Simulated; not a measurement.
# F12Cd2Pt2, PBE: a self-consistent calculation at fixed positions

Program: an electronic-structure code (development build), plane waves with its own PAW datasets. The cell is a slab in vacuum. It was generated, and needn't be a real material.

## Input

Lengths are in Å, energies in eV and positions fractional. Keys for the starting density, mixing and convergence are left out.

```yaml
crystal:
  lattice:
    - [5.233441, 0.0, 0.0]
    - [-2.84126, -5.020785, 0.0]
    - [0.0, 0.0, 24.96530153]
  atoms:
    - { symbol: F, position: [0.940429, 0.987694, 0.46146393] }
    - { symbol: F, position: [0.512377, 0.192688, 0.6266137] }
    - { symbol: F, position: [0.892982, 0.800594, 0.34421328] }
    - { symbol: F, position: [0.464026, 0.038744, 0.5140317] }
    - { symbol: F, position: [0.465527, 0.894278, 0.40357893] }
    - { symbol: F, position: [0.03333, 0.129692, 0.57553138] }
    - { symbol: F, position: [0.494593, 0.346085, 0.4320738] }
    - { symbol: F, position: [0.100027, 0.594897, 0.60503831] }
    - { symbol: F, position: [0.942091, 0.268106, 0.38637606] }
    - { symbol: F, position: [0.543594, 0.529479, 0.55623569] }
    - { symbol: F, position: [0.969243, 0.429472, 0.48925868] }
    - { symbol: F, position: [0.573857, 0.679758, 0.65578672] }
    - { symbol: Cd, position: [0.415336, 0.546088, 0.36292909] }
    - { symbol: Cd, position: [0.005894, 0.767899, 0.53179934] }
    - { symbol: Pt, position: [0.712222, 0.150544, 0.44768473] }
    - { symbol: Pt, position: [0.311113, 0.398832, 0.61853169] }
kpoints:
  mp_grid: { grid: [4, 4, 1], shift: [0.0, 0.5, 0.0] }
magnetization:
  spin_polarized: false
scf:
  occupations: { method: fermi_dirac }
hamiltonian:
  pseudopotentials: { kind: paw }
  xc: pbe
basis:
  ecutwfc: 420
efield:
  axis: 3
  dipole_correction: true
  amplitude: 0.163
```

## Result

- Free energy: -51243.6526 eV per cell, -3202.7283 eV per atom (its zero depends on the PAW datasets)
- Energy extrapolated to zero smearing: -51243.5711 eV per cell
- Valence electrons: 160
- k-points at the start of the run: 8
- Spin: not polarised

Electrons near each atom are the smooth valence density's integral over a sphere (radii in Å: F 0.96, Cd 1.40, Pt 1.40). The spheres may overlap, only waves up to 11 Å⁻¹ are summed, and the values aren't ionic charges.

| Atom | Electrons |
|---|---|
| F 1 | 6.74 |
| F 2 | 6.64 |
| F 3 | 6.59 |
| F 4 | 6.69 |
| F 5 | 6.85 |
| F 6 | 6.77 |
| F 7 | 6.69 |
| F 8 | 6.70 |
| F 9 | 6.76 |
| F 10 | 6.71 |
| F 11 | 6.81 |
| F 12 | 6.77 |
| Cd 13 | 18.47 |
| Cd 14 | 18.60 |
| Pt 15 | 18.19 |
| Pt 16 | 17.78 |

Long-wave Fourier components of the smooth valence density, as its integral over the cell times exp(-iG·r), in electrons:

| h k l | d, Å | Re | Im |
|---|---|---|---|
| 0 0 1 | 24.965 | -131 | -2.88 |
| 0 0 2 | 12.483 | 63.3 | 2.71 |
| 0 0 3 | 8.322 | 3.32 | 0.48 |
| 0 0 4 | 6.241 | -35.0 | -3.63 |
| 0 1 0 | 5.021 | -15.3 | -4.02 |
| 0 0 5 | 4.993 | 26.4 | 3.52 |
| 0 1 1 | 4.922 | 9.55 | 0.42 |
| 0 1 -1 | 4.922 | 4.65 | 11.0 |
| 1 -1 0 | 4.725 | 13.7 | 9.76 |
| 0 1 2 | 4.658 | 12.4 | 2.48 |
| 0 1 -2 | 4.658 | 10.7 | -17.5 |
| 1 -1 1 | 4.642 | 4.28 | 0.88 |
| 1 -1 -1 | 4.642 | -14.5 | -7.76 |
| 1 0 0 | 4.555 | -8.48 | -1.23 |

This state isn't known to be the ground state.
